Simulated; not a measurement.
# Co4Ga12, PBE: a self-consistent calculation at fixed positions

Program: an electronic-structure code (development build), plane waves with its own PAW datasets. The cell is strained, with displaced atoms. It was generated, and needn't be a real material.

## Input

Lengths are in Å, energies in eV and positions fractional. Keys for the starting density, mixing and convergence are left out.

```yaml
crystal:
  lattice:
    - [6.225434, 0.033878, -0.054704]
    - [0.033878, 6.039693, 0.008068]
    - [-0.054704, 0.008068, 6.17766]
  atoms:
    - { symbol: Co, position: [0.336947, 0.165429, 0.223664] }
    - { symbol: Co, position: [0.126465, 0.684181, 0.749043] }
    - { symbol: Co, position: [0.650247, 0.862963, 0.256314] }
    - { symbol: Co, position: [0.860927, 0.372575, 0.764461] }
    - { symbol: Ga, position: [0.005184, 0.021638, 0.238144] }
    - { symbol: Ga, position: [0.02401, 0.005478, 0.738604] }
    - { symbol: Ga, position: [0.493636, 0.516509, 0.740486] }
    - { symbol: Ga, position: [0.480732, 0.525351, 0.229453] }
    - { symbol: Ga, position: [0.145484, 0.360547, 0.956846] }
    - { symbol: Ga, position: [0.353249, 0.861476, 0.013628] }
    - { symbol: Ga, position: [0.862571, 0.673744, 0.973621] }
    - { symbol: Ga, position: [0.659051, 0.175605, 0.005843] }
    - { symbol: Ga, position: [0.344092, 0.839293, 0.501627] }
    - { symbol: Ga, position: [0.134664, 0.331913, 0.530557] }
    - { symbol: Ga, position: [0.648471, 0.164591, 0.494874] }
    - { symbol: Ga, position: [0.875496, 0.667958, 0.497762] }
kpoints:
  mp_grid: { grid: [3, 3, 3], shift: [0.0, 0.5, 0.5] }
magnetization:
  spin_polarized: false
scf:
  occupations: { method: fermi_dirac }
  lower_state_search: "off"
hamiltonian:
  pseudopotentials: { kind: paw }
  xc: pbe
basis:
  ecutwfc: 420
```

## Result

- Free energy: -65901.7761 eV per cell, -4118.8610 eV per atom (its zero depends on the PAW datasets)
- Energy extrapolated to zero smearing: -65901.6943 eV per cell
- Valence electrons: 224
- k-points at the start of the run: 14
- Spin: not polarised

Electrons near each atom are the smooth valence density's integral over a sphere (radii in Å: Co 1.39, Ga 1.40). The spheres may overlap, only waves up to 11 Å⁻¹ are summed, and the values aren't ionic charges.

| Atom | Electrons |
|---|---|
| Co 1 | 17.30 |
| Co 2 | 17.91 |
| Co 3 | 17.23 |
| Co 4 | 17.61 |
| Ga 5 | 12.25 |
| Ga 6 | 12.69 |
| Ga 7 | 12.14 |
| Ga 8 | 12.23 |
| Ga 9 | 12.62 |
| Ga 10 | 12.39 |
| Ga 11 | 12.47 |
| Ga 12 | 12.23 |
| Ga 13 | 12.29 |
| Ga 14 | 12.44 |
| Ga 15 | 12.13 |
| Ga 16 | 12.39 |

Long-wave Fourier components of the smooth valence density, as its integral over the cell times exp(-iG·r), in electrons:

| h k l | d, Å | Re | Im |
|---|---|---|---|
| 1 0 0 | 6.224 | 7.63 | -4.59 |
| 0 0 1 | 6.177 | 3.75 | 5.69 |
| 0 1 0 | 6.039 | 1.65 | 2.29 |
| 1 0 -1 | 4.424 | -3.82 | -41.3 |
| 1 1 0 | 4.359 | -5.58 | -2.05 |
| 1 0 1 | 4.346 | -0.40 | 40.0 |
| 0 1 1 | 4.324 | -3.54 | -40.9 |
| 0 1 -1 | 4.312 | 1.08 | 33.8 |
| 1 -1 0 | 4.311 | -5.88 | -2.71 |
| 1 1 -1 | 3.579 | -3.99 | -28.1 |
| 1 -1 -1 | 3.559 | -7.26 | 30.2 |
| 1 1 1 | 3.544 | 0.86 | 26.7 |
| 1 -1 1 | 3.512 | 8.10 | -34.8 |
| 2 0 0 | 3.112 | 6.30 | -0.97 |

This state isn't known to be the ground state.
